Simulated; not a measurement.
# Ag6Se4Rb2, PBE: a self-consistent calculation at fixed positions

Program: an electronic-structure code (development build), plane waves with its own PAW datasets. The cell is a slab in vacuum. It was generated, and needn't be a real material.

## Input

Lengths are in Å, energies in eV and positions fractional. Keys for the starting density, mixing and convergence are left out.

```yaml
crystal:
  lattice:
    - [4.431988, 0.0, 0.0]
    - [-0.273746, -9.103435, 0.0]
    - [0.0, 0.0, 25.44924113]
  atoms:
    - { symbol: Ag, position: [0.546896, 0.914362, 0.59030529] }
    - { symbol: Ag, position: [0.596661, 0.634159, 0.51850941] }
    - { symbol: Se, position: [0.088519, 0.081385, 0.56077743] }
    - { symbol: Se, position: [0.081332, 0.476755, 0.5435079] }
    - { symbol: Ag, position: [0.041207, 0.72056, 0.61827193] }
    - { symbol: Ag, position: [0.090022, 0.857592, 0.5006052] }
    - { symbol: Ag, position: [0.65601, 0.597491, 0.35600028] }
    - { symbol: Ag, position: [0.130556, 0.553691, 0.43514738] }
    - { symbol: Se, position: [0.140219, 0.324707, 0.37206159] }
    - { symbol: Se, position: [0.607868, 0.799532, 0.42976061] }
    - { symbol: Rb, position: [0.516086, 0.331551, 0.64399972] }
    - { symbol: Rb, position: [0.613643, 0.208562, 0.47613949] }
kpoints:
  mp_grid: { grid: [4, 2, 1], shift: [0.0, 0.5, 0.0] }
magnetization:
  spin_polarized: false
scf:
  occupations: { method: fermi_dirac }
hamiltonian:
  pseudopotentials: { kind: paw }
  xc: pbe
basis:
  ecutwfc: 420
efield:
  axis: 3
  dipole_correction: true
  amplitude: 0.094
```

## Result

- Free energy: -73955.2345 eV per cell, -6162.9362 eV per atom (its zero depends on the PAW datasets)
- Energy extrapolated to zero smearing: -73955.1370 eV per cell
- Valence electrons: 196
- k-points at the start of the run: 4
- Spin: not polarised

Electrons near each atom are the smooth valence density's integral over a sphere (radii in Å: Ag 1.40, Se 1.40, Rb 1.40). The spheres may overlap, only waves up to 11 Å⁻¹ are summed, and the values aren't ionic charges.

| Atom | Electrons |
|---|---|
| Ag 1 | 17.91 |
| Ag 2 | 17.98 |
| Se 3 | 14.95 |
| Se 4 | 14.90 |
| Ag 5 | 17.85 |
| Ag 6 | 17.95 |
| Ag 7 | 17.82 |
| Ag 8 | 17.93 |
| Se 9 | 14.73 |
| Se 10 | 14.86 |
| Rb 11 | 7.43 |
| Rb 12 | 7.47 |

Long-wave Fourier components of the smooth valence density, as its integral over the cell times exp(-iG·r), in electrons:

| h k l | d, Å | Re | Im |
|---|---|---|---|
| 0 0 1 | 25.449 | -166 | 0.34 |
| 0 0 2 | 12.725 | 94.4 | -5.16 |
| 0 1 0 | 9.103 | -26.1 | 47.4 |
| 0 1 1 | 8.572 | 13.5 | -19.2 |
| 0 1 -1 | 8.572 | 22.0 | -66.1 |
| 0 0 3 | 8.483 | -20.2 | 14.1 |
| 0 1 2 | 7.404 | 6.88 | -4.12 |
| 0 1 -2 | 7.404 | -6.24 | 64.5 |
| 0 0 4 | 6.362 | -22.4 | -21.8 |
| 0 1 3 | 6.206 | -18.0 | 13.2 |
| 0 1 -3 | 6.206 | -8.76 | -43.0 |
| 0 1 4 | 5.215 | 8.45 | -8.41 |
| 0 1 -4 | 5.215 | 13.9 | 12.8 |
| 0 0 5 | 5.090 | 25.3 | 22.0 |

This state isn't known to be the ground state.
